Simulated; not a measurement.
# Ca3HO, PBE: a self-consistent calculation at fixed positions

Program: an electronic-structure code (development build), plane waves with its own PAW datasets. The cell is a known structure type with other elements put in, at an estimated volume. It was generated, and needn't be a real material.

## Input

Lengths are in Å, energies in eV and positions fractional. Keys for the starting density, mixing and convergence are left out.

```yaml
crystal:
  lattice:
    - [4.432254, 0.0, 0.0]
    - [0.0, 4.432254, 0.0]
    - [0.0, 0.0, 4.432254]
  atoms:
    - { symbol: Ca, position: [0.5, 0.0, 0.0] }
    - { symbol: Ca, position: [0.0, 0.5, 0.0] }
    - { symbol: Ca, position: [0.0, 0.0, 0.5] }
    - { symbol: H, position: [0.5, 0.5, 0.5] }
    - { symbol: O, position: [0.0, 0.0, 0.0] }
kpoints:
  mp_grid: { grid: [4, 4, 4], shift: [0.0, 0.0, 0.0] }
magnetization:
  spin_polarized: false
scf:
  occupations: { method: gaussian, width: 0.0178 }
  lower_state_search: "off"
hamiltonian:
  pseudopotentials: { kind: paw }
  xc: pbe
basis:
  ecutwfc: 420
```

## Result

- Free energy: -6034.0315 eV per cell, -1206.8063 eV per atom (its zero depends on the PAW datasets)
- Energy extrapolated to zero smearing: -6034.0304 eV per cell
- Valence electrons: 37
- k-points at the start of the run: 10
- Spin: not polarised

Electrons near each atom are the smooth valence density's integral over a sphere (radii in Å: Ca 1.40, H 0.66, O 0.95). The spheres may overlap, only waves up to 11 Å⁻¹ are summed, and the values aren't ionic charges.

| Atom | Electrons |
|---|---|
| Ca 1 | 8.76 |
| Ca 2 | 8.76 |
| Ca 3 | 8.76 |
| H 4 | 0.49 |
| O 5 | 5.82 |

Long-wave Fourier components of the smooth valence density, as its integral over the cell times exp(-iG·r), in electrons:

| h k l | d, Å | Re | Im |
|---|---|---|---|
| 0 0 1 | 4.432 | 11.7 | 0.00 |
| 0 1 0 | 4.432 | 11.7 | 0.00 |
| 1 0 0 | 4.432 | 11.7 | 0.00 |
| 0 1 1 | 3.134 | -0.45 | 0.00 |
| 0 1 -1 | 3.134 | -0.45 | 0.00 |
| 1 0 1 | 3.134 | -0.45 | 0.00 |
| 1 0 -1 | 3.134 | -0.45 | 0.00 |
| 1 1 0 | 3.134 | -0.45 | 0.00 |
| 1 -1 0 | 3.134 | -0.45 | 0.00 |
| 1 1 1 | 2.559 | -11.0 | 0.00 |
| 1 1 -1 | 2.559 | -11.0 | 0.00 |
| 1 -1 1 | 2.559 | -11.0 | 0.00 |
| 1 -1 -1 | 2.559 | -11.0 | 0.00 |
| 0 0 2 | 2.216 | 16.6 | 0.00 |

This state isn't known to be the ground state.
